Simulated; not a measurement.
# O7P2Cl2Sn4, a composed functional: a self-consistent calculation at fixed positions

Program: an electronic-structure code (development build), plane waves with its own PAW datasets. The cell is a crystal's, with a point defect. It was generated, and needn't be a real material.

## Input

Lengths are in Å, energies in eV and positions fractional. Keys for the starting density, mixing and convergence are left out.

```yaml
crystal:
  lattice:
    - [-13.450997, 0.450344, 0.209803]
    - [-0.073555, 0.058986, 4.851993]
    - [-0.181224, 4.627525, 2.479962]
  atoms:
    - { symbol: O, position: [0.82779, 0.287669, 0.59297] }
    - { symbol: O, position: [0.157562, 0.872825, 0.411148] }
    - { symbol: O, position: [0.671692, 0.29702, 0.598995] }
    - { symbol: O, position: [0.345108, 0.885519, 0.417384] }
    - { symbol: O, position: [0.245189, 0.035127, 0.898253] }
    - { symbol: P, position: [0.748774, 0.025297, 0.747868] }
    - { symbol: P, position: [0.240638, 0.795661, 0.258446] }
    - { symbol: Cl, position: [0.007913, 0.447715, 0.024849] }
    - { symbol: Cl, position: [0.501983, 0.506003, 0.000524] }
    - { symbol: O, position: [0.760471, 0.741382, 0.706047] }
    - { symbol: O, position: [0.251767, 0.424693, 0.361896] }
    - { symbol: Sn, position: [0.874032, 0.817815, 0.381988] }
    - { symbol: Sn, position: [0.11704, 0.198082, 0.604922] }
    - { symbol: Sn, position: [0.619784, 0.742454, 0.410897] }
    - { symbol: Sn, position: [0.380854, 0.179197, 0.611908] }
kpoints:
  mp_grid: { grid: [2, 4, 4], shift: [0.5, 0.5, 0.0] }
magnetization:
  spin_polarized: false
scf:
  occupations: { method: fermi_dirac }
  lower_state_search: "off"
hamiltonian:
  pseudopotentials: { kind: paw }
  xc: { exchange: r2scan, correlation: pbe }
basis:
  ecutwfc: 500
```

## Result

- Free energy: -31820.1078 eV per cell, -2121.3405 eV per atom (its zero depends on the PAW datasets)
- Energy extrapolated to zero smearing: -31820.1078 eV per cell
- Valence electrons: 122
- k-points at the start of the run: 16
- Spin: not polarised

Electrons near each atom are the smooth valence density's integral over a sphere (radii in Å: O 0.95, P 1.39, Cl 1.28, Sn 1.40). The spheres may overlap, only waves up to 11 Å⁻¹ are summed, and the values aren't ionic charges.

| Atom | Electrons |
|---|---|
| O 1 | 5.91 |
| O 2 | 5.98 |
| O 3 | 5.94 |
| O 4 | 5.66 |
| O 5 | 5.83 |
| P 6 | 8.40 |
| P 7 | 8.00 |
| Cl 8 | 6.19 |
| Cl 9 | 6.18 |
| O 10 | 5.97 |
| O 11 | 5.91 |
| Sn 12 | 11.96 |
| Sn 13 | 12.02 |
| Sn 14 | 12.01 |
| Sn 15 | 12.04 |

Long-wave Fourier components of the smooth valence density, as its integral over the cell times exp(-iG·r), in electrons:

| h k l | d, Å | Re | Im |
|---|---|---|---|
| 1 0 0 | 13.426 | 0.35 | -4.92 |
| 2 0 0 | 6.713 | -20.1 | -0.54 |
| 0 0 1 | 4.590 | -41.2 | 4.64 |
| 3 0 0 | 4.475 | -2.34 | 0.13 |
| 1 0 1 | 4.431 | -3.01 | -4.58 |
| 0 1 1 | 4.328 | 14.2 | 4.67 |
| 1 0 -1 | 4.260 | 4.61 | -1.10 |
| 0 1 0 | 4.249 | 10.1 | -0.17 |
| 1 1 1 | 4.189 | 14.9 | -2.64 |
| 1 -1 0 | 4.055 | 19.3 | -7.19 |
| 1 -1 -1 | 4.053 | -17.1 | 0.93 |
| 1 1 0 | 4.046 | -13.8 | -12.2 |
| 2 0 1 | 3.908 | 16.6 | -5.31 |
| 2 1 1 | 3.735 | -14.2 | -10.5 |

This state isn't known to be the ground state.
